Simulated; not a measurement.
# Cu2Pd4S8, LDA: a self-consistent calculation at fixed positions

Program: an electronic-structure code (development build), plane waves with its own PAW datasets. The cell is a known structure type with other elements put in, then strained and with its atoms displaced. It was generated, and needn't be a real material.

## Input

Lengths are in Å, energies in eV and positions fractional. Keys for the starting density, mixing and convergence are left out.

```yaml
crystal:
  lattice:
    - [0.071706, 4.938102, 5.164031]
    - [5.064541, 0.050648, 5.18509]
    - [4.927018, 4.821637, 0.18817]
  atoms:
    - { symbol: Cu, position: [0.99242, 0.981204, 0.019899] }
    - { symbol: Cu, position: [0.21857, 0.277499, 0.244611] }
    - { symbol: Pd, position: [0.639585, 0.60853, 0.622753] }
    - { symbol: Pd, position: [0.123543, 0.624764, 0.601586] }
    - { symbol: Pd, position: [0.594669, 0.626921, 0.127576] }
    - { symbol: Pd, position: [0.616982, 0.13075, 0.616222] }
    - { symbol: S, position: [0.369736, 0.394868, 0.39789] }
    - { symbol: S, position: [0.380781, 0.853591, 0.896713] }
    - { symbol: S, position: [0.367671, 0.408545, 0.863544] }
    - { symbol: S, position: [0.865523, 0.379753, 0.890209] }
    - { symbol: S, position: [0.821897, 0.405722, 0.383462] }
    - { symbol: S, position: [0.872899, 0.832656, 0.88695] }
    - { symbol: S, position: [0.40073, 0.811462, 0.425388] }
    - { symbol: S, position: [0.86451, 0.837701, 0.427446] }
kpoints:
  mp_grid: { grid: [3, 3, 3], shift: [0.5, 0.5, 0.0] }
magnetization:
  spin_polarized: false
scf:
  occupations: { method: fermi_dirac }
  lower_state_search: "off"
hamiltonian:
  pseudopotentials: { kind: paw }
  xc: lda
basis:
  ecutwfc: 420
```

## Result

- Free energy: -47448.2064 eV per cell, -3389.1576 eV per atom (its zero depends on the PAW datasets)
- Energy extrapolated to zero smearing: -47448.0998 eV per cell
- Valence electrons: 158
- k-points at the start of the run: 14
- Spin: not polarised

Electrons near each atom are the smooth valence density's integral over a sphere (radii in Å: Cu 1.40, Pd 1.40, S 1.32). The spheres may overlap, only waves up to 11 Å⁻¹ are summed, and the values aren't ionic charges.

| Atom | Electrons |
|---|---|
| Cu 1 | 18.76 |
| Cu 2 | 18.63 |
| Pd 3 | 17.89 |
| Pd 4 | 17.85 |
| Pd 5 | 17.79 |
| Pd 6 | 17.40 |
| S 7 | 5.63 |
| S 8 | 5.48 |
| S 9 | 5.39 |
| S 10 | 5.34 |
| S 11 | 5.52 |
| S 12 | 5.27 |
| S 13 | 5.50 |
| S 14 | 5.62 |

Long-wave Fourier components of the smooth valence density, as its integral over the cell times exp(-iG·r), in electrons:

| h k l | d, Å | Re | Im |
|---|---|---|---|
| 1 1 1 | 5.844 | -3.19 | -9.54 |
| 0 1 0 | 5.768 | -14.9 | 10.5 |
| 1 0 0 | 5.741 | -4.77 | 5.97 |
| 0 0 1 | 5.561 | -8.22 | 2.19 |
| 1 1 0 | 5.075 | 3.10 | 2.44 |
| 0 1 1 | 4.956 | 4.50 | 2.26 |
| 1 0 1 | 4.852 | -1.39 | -5.62 |
| 1 2 1 | 3.623 | 31.2 | 1.20 |
| 2 1 1 | 3.568 | 30.2 | 8.07 |
| 1 -1 0 | 3.493 | 29.9 | 3.72 |
| 1 0 -1 | 3.474 | 31.1 | 2.01 |
| 0 1 -1 | 3.449 | 30.8 | -0.66 |
| 1 1 2 | 3.442 | 30.2 | 2.95 |
| 2 2 1 | 3.103 | 32.2 | -28.9 |

This state isn't known to be the ground state.
